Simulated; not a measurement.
# BiNaF6, a composed functional: a self-consistent calculation at fixed positions

Program: an electronic-structure code (development build), plane waves with its own PAW datasets. The cell is a known structure type with other elements put in, then strained and with its atoms displaced. It was generated, and needn't be a real material.

## Input

Lengths are in Å, energies in eV and positions fractional. Keys for the starting density, mixing and convergence are left out.

```yaml
crystal:
  lattice:
    - [3.571476, 2.055823, 2.476093]
    - [-3.604151, 2.101721, 2.485149]
    - [0.023411, -4.225824, 2.538419]
  atoms:
    - { symbol: Bi, position: [0.994884, 0.994426, 0.014472] }
    - { symbol: Na, position: [0.507206, 0.474466, 0.511847] }
    - { symbol: F, position: [0.705806, 0.752497, 0.086463] }
    - { symbol: F, position: [0.094647, 0.74379, 0.769543] }
    - { symbol: F, position: [0.805148, 0.117165, 0.752828] }
    - { symbol: F, position: [0.292892, 0.197672, 0.893029] }
    - { symbol: F, position: [0.943842, 0.296983, 0.243965] }
    - { symbol: F, position: [0.247825, 0.893876, 0.273994] }
kpoints:
  mp_grid: { grid: [2, 2, 2], shift: [0, 0, 0] }
magnetization:
  spin_polarized: false
scf:
  occupations: { method: gaussian, width: 0.0254 }
hamiltonian:
  pseudopotentials: { kind: paw }
  xc: { preset: r2scan0, exx: 0.346 }
basis:
  ecutwfc: 500
```

## Result

The hybrid ran on the mesh above. Its free energy and density were then corrected to a 4×4×4 mesh, by adding the change that an r2SCAN run showed between the two meshes.

- Free energy: -18746.8446 eV per cell, -2343.3556 eV per atom (its zero depends on the PAW datasets)
- Valence electrons: 66
- k-points at the start of the run: 8
- Spin: not polarised

Electrons near each atom are the smooth valence density's integral over a sphere (radii in Å: Bi 1.40, Na 1.40, F 0.96). The spheres may overlap, only waves up to 11 Å⁻¹ are summed, and the values aren't ionic charges.

| Atom | Electrons |
|---|---|
| Bi 1 | 15.69 |
| Na 2 | 8.05 |
| F 3 | 6.89 |
| F 4 | 6.97 |
| F 5 | 7.02 |
| F 6 | 6.90 |
| F 7 | 6.90 |
| F 8 | 6.89 |

Long-wave Fourier components of the smooth valence density, as the integral over the cell of the density times exp(-iG·r), in electrons:

| h k l | d, Å | Re | Im |
|---|---|---|---|
| 0 0 1 | 4.869 | 14.1 | 0.34 |
| 0 1 0 | 4.794 | 13.3 | -0.59 |
| 1 0 0 | 4.753 | 13.4 | -1.19 |
| 0 1 -1 | 3.647 | 14.1 | 0.90 |
| 1 0 -1 | 3.606 | 13.7 | 1.26 |
| 1 -1 0 | 3.588 | 13.5 | -2.43 |
| 1 0 1 | 3.228 | 13.7 | 0.79 |
| 0 1 1 | 3.225 | 18.4 | 3.01 |
| 1 1 0 | 3.197 | 15.7 | -3.09 |
| 1 -1 1 | 2.900 | 11.2 | 1.81 |
| 1 1 -1 | 2.887 | 9.37 | -3.73 |
| 1 -1 -1 | 2.877 | 6.72 | -0.55 |
| 1 1 1 | 2.500 | -23.5 | 2.21 |
| 0 0 2 | 2.435 | -3.61 | 0.85 |

This state isn't known to be the ground state.
